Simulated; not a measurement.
# La2Si4Al2, r2SCAN: a self-consistent calculation at fixed positions

Program: an electronic-structure code (development build), plane waves with its own PAW datasets. The cell is strained, with displaced atoms. It was generated, and needn't be a real material.

## Input

Lengths are in Å, energies in eV and positions fractional. Keys for the starting density, mixing and convergence are left out.

```yaml
crystal:
  lattice:
    - [2.04399, 3.668697, -0.059279]
    - [-2.123657, 3.714692, 0.003196]
    - [-0.170286, -0.088257, 11.5421]
  atoms:
    - { symbol: La, position: [0.037364, 0.031973, 0.20222] }
    - { symbol: La, position: [0.083244, 0.92722, 0.793618] }
    - { symbol: Si, position: [0.273643, 0.385564, 0.98147] }
    - { symbol: Si, position: [0.803622, 0.637943, 0.038439] }
    - { symbol: Si, position: [0.36465, 0.328707, 0.366569] }
    - { symbol: Si, position: [0.621327, 0.711337, 0.652226] }
    - { symbol: Al, position: [0.259837, 0.334779, 0.569865] }
    - { symbol: Al, position: [0.74296, 0.671526, 0.448745] }
kpoints:
  mp_grid: { grid: [5, 5, 2], shift: [0.5, 0.5, 0.5] }
magnetization:
  spin_polarized: false
scf:
  occupations: { method: fermi_dirac, width: 0.115 }
  lower_state_search: "off"
hamiltonian:
  pseudopotentials: { kind: paw }
  xc: r2scan
basis:
  ecutwfc: 500
```

## Result

- Free energy: -16166.0063 eV per cell, -2020.7508 eV per atom (its zero depends on the PAW datasets)
- Energy extrapolated to zero smearing: -16165.9295 eV per cell
- Valence electrons: 44
- k-points at the start of the run: 25
- Spin: not polarised

Electrons near each atom are the smooth valence density's integral over a sphere (radii in Å: La 1.40, Si 1.40, Al 1.40). The spheres may overlap, only waves up to 11 Å⁻¹ are summed, and the values aren't ionic charges.

| Atom | Electrons |
|---|---|
| La 1 | 8.22 |
| La 2 | 8.30 |
| Si 3 | 3.74 |
| Si 4 | 3.78 |
| Si 5 | 3.51 |
| Si 6 | 3.66 |
| Al 7 | 2.35 |
| Al 8 | 2.31 |

Long-wave Fourier components of the smooth valence density, as the integral over the cell of the density times exp(-iG·r), in electrons:

| h k l | d, Å | Re | Im |
|---|---|---|---|
| 0 0 1 | 11.537 | 3.40 | 0.20 |
| 0 0 2 | 5.769 | -6.59 | -1.24 |
| 0 0 3 | 3.846 | -2.89 | -1.45 |
| 1 1 0 | 3.691 | 4.35 | -1.60 |
| 0 1 0 | 3.663 | 5.24 | 1.70 |
| 1 0 0 | 3.594 | 7.57 | -4.08 |
| 1 1 -1 | 3.531 | 2.67 | -0.60 |
| 0 1 1 | 3.510 | -2.64 | 0.42 |
| 1 1 1 | 3.499 | 2.45 | 0.37 |
| 0 1 -1 | 3.472 | 6.35 | 0.47 |
| 1 0 -1 | 3.464 | 3.72 | -0.13 |
| 1 0 1 | 3.399 | 4.92 | -1.77 |
| 1 1 -2 | 3.131 | -5.78 | 1.94 |
| 0 1 2 | 3.118 | -7.78 | -1.56 |

This state isn't known to be the ground state.
